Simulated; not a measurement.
# Zr4AgLiO8, r2SCAN: a self-consistent calculation at fixed positions

Program: an electronic-structure code (development build), plane waves with its own PAW datasets. The cell is a known structure type with other elements put in, at an estimated volume. It was generated, and needn't be a real material.

## Input

Lengths are in Å, energies in eV and positions fractional. Keys for the starting density, mixing and convergence are left out.

```yaml
crystal:
  lattice:
    - [-4.766982, 0.0, 0.0]
    - [0.0, -4.766346, 0.0]
    - [0.0, 2.383173, 5.969914]
  atoms:
    - { symbol: Zr, position: [0.0, 0.3622, 0.7244] }
    - { symbol: Zr, position: [0.0, 0.6378, 0.2756] }
    - { symbol: Zr, position: [0.5, 0.8622, 0.7244] }
    - { symbol: Zr, position: [0.5, 0.1378, 0.2756] }
    - { symbol: Ag, position: [0.0, 0.0, 0.0] }
    - { symbol: Li, position: [0.5, 0.5, 0.0] }
    - { symbol: O, position: [0.752, 0.767, 0.0] }
    - { symbol: O, position: [0.248, 0.233, 0.0] }
    - { symbol: O, position: [0.752, 0.233, 0.0] }
    - { symbol: O, position: [0.248, 0.767, 0.0] }
    - { symbol: O, position: [0.0, 0.1808, 0.3616] }
    - { symbol: O, position: [0.0, 0.8192, 0.6384] }
    - { symbol: O, position: [0.5, 0.6808, 0.3616] }
    - { symbol: O, position: [0.5, 0.3192, 0.6384] }
kpoints:
  mp_grid: { grid: [4, 4, 3], shift: [0.5, 0.5, 0.5] }
magnetization:
  spin_polarized: false
scf:
  occupations: { method: fermi_dirac }
  lower_state_search: "off"
hamiltonian:
  pseudopotentials: { kind: paw }
  xc: r2scan
basis:
  ecutwfc: 500
```

## Result

- Free energy: -29136.1877 eV per cell, -2081.1563 eV per atom (its zero depends on the PAW datasets)
- Energy extrapolated to zero smearing: -29136.0918 eV per cell
- Valence electrons: 118
- k-points at the start of the run: 12
- Spin: not polarised

Electrons near each atom are the smooth valence density's integral over a sphere (radii in Å: Zr 1.40, Ag 1.40, Li 1.40, O 0.95). The spheres may overlap, only waves up to 11 Å⁻¹ are summed, and the values aren't ionic charges.

| Atom | Electrons |
|---|---|
| Zr 1 | 10.09 |
| Zr 2 | 10.09 |
| Zr 3 | 10.11 |
| Zr 4 | 10.11 |
| Ag 5 | 22.87 |
| Li 6 | 6.03 |
| O 7 | 6.19 |
| O 8 | 6.19 |
| O 9 | 6.19 |
| O 10 | 6.19 |
| O 11 | 5.78 |
| O 12 | 5.78 |
| O 13 | 5.73 |
| O 14 | 5.73 |

Long-wave Fourier components of the smooth valence density, as its integral over the cell times exp(-iG·r), in electrons:

| h k l | d, Å | Re | Im |
|---|---|---|---|
| 0 0 1 | 5.970 | 21.1 | 0.00 |
| 1 0 0 | 4.767 | 13.6 | 0.00 |
| 0 1 0 | 4.427 | 15.2 | 0.00 |
| 0 1 -1 | 4.427 | 15.2 | 0.00 |
| 1 0 1 | 3.725 | 12.2 | 0.00 |
| 1 0 -1 | 3.725 | 12.2 | 0.00 |
| 1 1 0 | 3.244 | 6.52 | 0.00 |
| 1 1 -1 | 3.244 | 6.52 | 0.00 |
| 1 -1 0 | 3.244 | 6.52 | 0.00 |
| 1 -1 1 | 3.244 | 6.52 | 0.00 |
| 0 1 1 | 3.055 | 12.5 | 0.00 |
| 0 1 -2 | 3.055 | 12.5 | 0.00 |
| 0 0 2 | 2.985 | 6.90 | 0.00 |
| 1 1 1 | 2.572 | 13.8 | 0.00 |

This state isn't known to be the ground state.
